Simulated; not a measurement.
# Co4Sn4Er4, a composed functional: a self-consistent calculation at fixed positions

Program: an electronic-structure code (development build), plane waves with its own PAW datasets. The cell is a known structure type with other elements put in, at an estimated volume. It was generated, and needn't be a real material.

## Input

Lengths are in Å, energies in eV and positions fractional. Keys for the starting density, mixing and convergence are left out.

```yaml
crystal:
  lattice:
    - [7.126644, 0.0, 0.0]
    - [0.0, 4.527351, 0.0]
    - [0.0, 0.0, 7.443339]
  atoms:
    - { symbol: Co, position: [0.161, 0.25, 0.561] }
    - { symbol: Co, position: [0.339, 0.75, 0.061] }
    - { symbol: Co, position: [0.661, 0.25, 0.939] }
    - { symbol: Co, position: [0.839, 0.75, 0.439] }
    - { symbol: Sn, position: [0.83, 0.25, 0.574] }
    - { symbol: Sn, position: [0.67, 0.75, 0.074] }
    - { symbol: Sn, position: [0.33, 0.25, 0.926] }
    - { symbol: Sn, position: [0.17, 0.75, 0.426] }
    - { symbol: Er, position: [0.026, 0.25, 0.206] }
    - { symbol: Er, position: [0.474, 0.75, 0.706] }
    - { symbol: Er, position: [0.526, 0.25, 0.294] }
    - { symbol: Er, position: [0.974, 0.75, 0.794] }
kpoints:
  mp_grid: { grid: [3, 4, 3], shift: [0.5, 0.0, 0.5] }
magnetization:
  spin_polarized: false
scf:
  occupations: { method: fermi_dirac }
  lower_state_search: "off"
hamiltonian:
  pseudopotentials: { kind: paw }
  xc:
    exchange: { pbe: { weight: 1.0, kappa: 1.231, mu: 0.1776 } }
    correlation: lyp
basis:
  ecutwfc: 420
```

## Result

- Free energy: -92516.3934 eV per cell, -7709.6994 eV per atom (its zero depends on the PAW datasets)
- Energy extrapolated to zero smearing: -92515.2134 eV per cell
- Valence electrons: 212
- k-points at the start of the run: 12
- Spin: not polarised

Electrons near each atom are the smooth valence density's integral over a sphere (radii in Å: Co 1.39, Sn 1.40, Er 1.40). The spheres may overlap, only waves up to 11 Å⁻¹ are summed, and the values aren't ionic charges.

| Atom | Electrons |
|---|---|
| Co 1 | 16.85 |
| Co 2 | 16.85 |
| Co 3 | 16.85 |
| Co 4 | 16.85 |
| Sn 5 | 12.67 |
| Sn 6 | 12.67 |
| Sn 7 | 12.67 |
| Sn 8 | 12.67 |
| Er 9 | 20.10 |
| Er 10 | 20.10 |
| Er 11 | 20.10 |
| Er 12 | 20.10 |

Long-wave Fourier components of the smooth valence density, as its integral over the cell times exp(-iG·r), in electrons:

| h k l | d, Å | Re | Im |
|---|---|---|---|
| 1 0 1 | 5.148 | -29.6 | 0.00 |
| 1 0 -1 | 5.148 | -29.6 | 0.00 |
| 0 1 1 | 3.868 | -25.6 | 0.00 |
| 0 1 -1 | 3.868 | 25.6 | 0.00 |
| 0 0 2 | 3.722 | 7.20 | 0.00 |
| 2 0 0 | 3.563 | 16.7 | 0.00 |
| 1 1 1 | 3.400 | 11.2 | 0.00 |
| 1 1 -1 | 3.400 | 11.2 | 0.00 |
| 1 -1 1 | 3.400 | -11.2 | 0.00 |
| 1 -1 -1 | 3.400 | -11.2 | 0.00 |
| 1 0 2 | 3.299 | -11.6 | 0.00 |
| 1 0 -2 | 3.299 | 11.6 | 0.00 |
| 2 0 1 | 3.214 | -14.4 | 0.00 |
| 2 0 -1 | 3.214 | 14.4 | 0.00 |

This state isn't known to be the ground state.
